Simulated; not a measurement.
# K2RhSe2O6, r2SCAN: a self-consistent calculation at fixed positions

Program: an electronic-structure code (development build), plane waves with its own PAW datasets. The cell is a known structure type with other elements put in, at an estimated volume. It was generated, and needn't be a real material.

## Input

Lengths are in Å, energies in eV and positions fractional. Keys for the starting density, mixing and convergence are left out.

```yaml
crystal:
  lattice:
    - [2.823061, 4.889683, 0.0]
    - [-2.823061, 4.889683, 0.0]
    - [0.0, -3.259788, 6.256818]
  atoms:
    - { symbol: K, position: [0.19504, 0.19504, 0.58512] }
    - { symbol: K, position: [0.80496, 0.80496, 0.41488] }
    - { symbol: Rh, position: [0.0, 0.0, 0.0] }
    - { symbol: Se, position: [0.62803, 0.62803, 0.88409] }
    - { symbol: Se, position: [0.37197, 0.37197, 0.11591] }
    - { symbol: O, position: [0.74849, 0.27419, 0.77117] }
    - { symbol: O, position: [0.74849, 0.74849, 0.77117] }
    - { symbol: O, position: [0.27419, 0.74849, 0.77117] }
    - { symbol: O, position: [0.25151, 0.72581, 0.22883] }
    - { symbol: O, position: [0.72581, 0.25151, 0.22883] }
    - { symbol: O, position: [0.25151, 0.25151, 0.22883] }
kpoints:
  mp_grid: { grid: [4, 4, 3], shift: [0.0, 0.0, 0.5] }
magnetization:
  spin_polarized: false
scf:
  occupations: { method: fermi_dirac }
  lower_state_search: "off"
hamiltonian:
  pseudopotentials: { kind: paw }
  xc: r2scan
basis:
  ecutwfc: 500
```

## Result

- Free energy: -23865.0699 eV per cell, -2169.5518 eV per atom (its zero depends on the PAW datasets)
- Energy extrapolated to zero smearing: -23865.0158 eV per cell
- Valence electrons: 103
- k-points at the start of the run: 17
- Spin: not polarised

Electrons near each atom are the smooth valence density's integral over a sphere (radii in Å: K 1.40, Rh 1.40, Se 1.40, O 0.95). The spheres may overlap, only waves up to 11 Å⁻¹ are summed, and the values aren't ionic charges.

| Atom | Electrons |
|---|---|
| K 1 | 7.84 |
| K 2 | 7.84 |
| Rh 3 | 15.93 |
| Se 4 | 16.86 |
| Se 5 | 16.86 |
| O 6 | 5.76 |
| O 7 | 5.76 |
| O 8 | 5.76 |
| O 9 | 5.76 |
| O 10 | 5.76 |
| O 11 | 5.76 |

Long-wave Fourier components of the smooth valence density, as its integral over the cell times exp(-iG·r), in electrons:

| h k l | d, Å | Re | Im |
|---|---|---|---|
| 0 0 1 | 6.257 | 27.7 | 0.00 |
| 1 0 0 | 4.732 | -1.63 | 0.00 |
| 1 1 -1 | 4.732 | -1.63 | 0.00 |
| 0 1 0 | 4.732 | -1.63 | 0.00 |
| 1 1 0 | 4.336 | 12.6 | 0.00 |
| 1 0 -1 | 4.336 | 12.6 | 0.00 |
| 0 1 -1 | 4.336 | 12.6 | 0.00 |
| 1 0 1 | 3.386 | -18.6 | 0.00 |
| 0 1 1 | 3.386 | -18.6 | 0.00 |
| 1 1 -2 | 3.386 | -18.6 | 0.00 |
| 0 0 2 | 3.128 | -7.87 | 0.00 |
| 1 1 1 | 2.978 | 37.5 | 0.00 |
| 0 1 -2 | 2.978 | 37.5 | 0.00 |
| 1 0 -2 | 2.978 | 37.5 | 0.00 |

This state isn't known to be the ground state.
